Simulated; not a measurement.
# Cs4Sn2As4, a composed functional: a self-consistent calculation at fixed positions

Program: an electronic-structure code (development build), plane waves with its own PAW datasets. The cell is a crystal's, with a point defect. It was generated, and needn't be a real material.

## Input

Lengths are in Å, energies in eV and positions fractional. Keys for the starting density, mixing and convergence are left out.

```yaml
crystal:
  lattice:
    - [0.030375, -0.103267, 6.929491]
    - [7.210182, -3.770843, 3.554187]
    - [7.189331, 3.788895, -3.490155]
  atoms:
    - { symbol: Cs, position: [0.322834, 0.024219, 0.685805] }
    - { symbol: Cs, position: [0.671873, 0.964007, 0.316152] }
    - { symbol: Cs, position: [0.178929, 0.675245, 0.018119] }
    - { symbol: Cs, position: [0.842076, 0.301544, 0.991057] }
    - { symbol: Sn, position: [0.234878, 0.521078, 0.504466] }
    - { symbol: As, position: [0.767963, 0.484804, 0.509021] }
    - { symbol: As, position: [0.286228, 0.795098, 0.400795] }
    - { symbol: As, position: [0.654435, 0.247453, 0.542025] }
    - { symbol: Sn, position: [0.195178, 0.403119, 0.801251] }
    - { symbol: As, position: [0.796034, 0.579237, 0.19494] }
kpoints:
  mp_grid: { grid: [4, 3, 3], shift: [0.0, 0.5, 0.0] }
magnetization:
  spin_polarized: false
scf:
  occupations: { method: fermi_dirac }
  lower_state_search: "off"
hamiltonian:
  pseudopotentials: { kind: paw }
  xc:
    exchange: { pbe: { weight: 1.0, kappa: 0.786, mu: 0.1922 } }
    correlation: pbe
basis:
  ecutwfc: 420
```

## Result

- Free energy: -53948.2688 eV per cell, -5394.8269 eV per atom (its zero depends on the PAW datasets)
- Energy extrapolated to zero smearing: -53948.2045 eV per cell
- Valence electrons: 124
- k-points at the start of the run: 19
- Spin: not polarised

Electrons near each atom are the smooth valence density's integral over a sphere (radii in Å: Cs 1.40, Sn 1.40, As 1.40). The spheres may overlap, only waves up to 11 Å⁻¹ are summed, and the values aren't ionic charges.

| Atom | Electrons |
|---|---|
| Cs 1 | 6.70 |
| Cs 2 | 6.71 |
| Cs 3 | 6.70 |
| Cs 4 | 6.70 |
| Sn 5 | 12.36 |
| As 6 | 13.93 |
| As 7 | 13.98 |
| As 8 | 13.98 |
| Sn 9 | 12.38 |
| As 10 | 13.88 |

Long-wave Fourier components of the smooth valence density, as its integral over the cell times exp(-iG·r), in electrons:

| h k l | d, Å | Re | Im |
|---|---|---|---|
| 0 1 1 | 7.199 | 32.4 | 0.35 |
| 0 0 1 | 6.627 | -33.4 | -4.93 |
| 0 1 0 | 6.612 | -35.6 | -0.58 |
| 1 1 0 | 6.264 | 3.62 | -3.13 |
| 1 0 -1 | 6.221 | -3.16 | -1.25 |
| 1 1 -1 | 5.153 | -4.74 | 2.33 |
| 1 0 0 | 4.999 | 0.21 | 0.75 |
| 1 2 0 | 4.199 | 18.3 | 2.35 |
| 1 0 -2 | 4.181 | -24.4 | 4.89 |
| 1 1 1 | 4.122 | -26.2 | -4.42 |
| 1 -1 -1 | 4.090 | 27.7 | 4.51 |
| 0 1 2 | 4.040 | -24.8 | 0.28 |
| 0 2 1 | 4.030 | -20.0 | -4.68 |
| 1 2 1 | 3.962 | 5.82 | -2.16 |

This state isn't known to be the ground state.
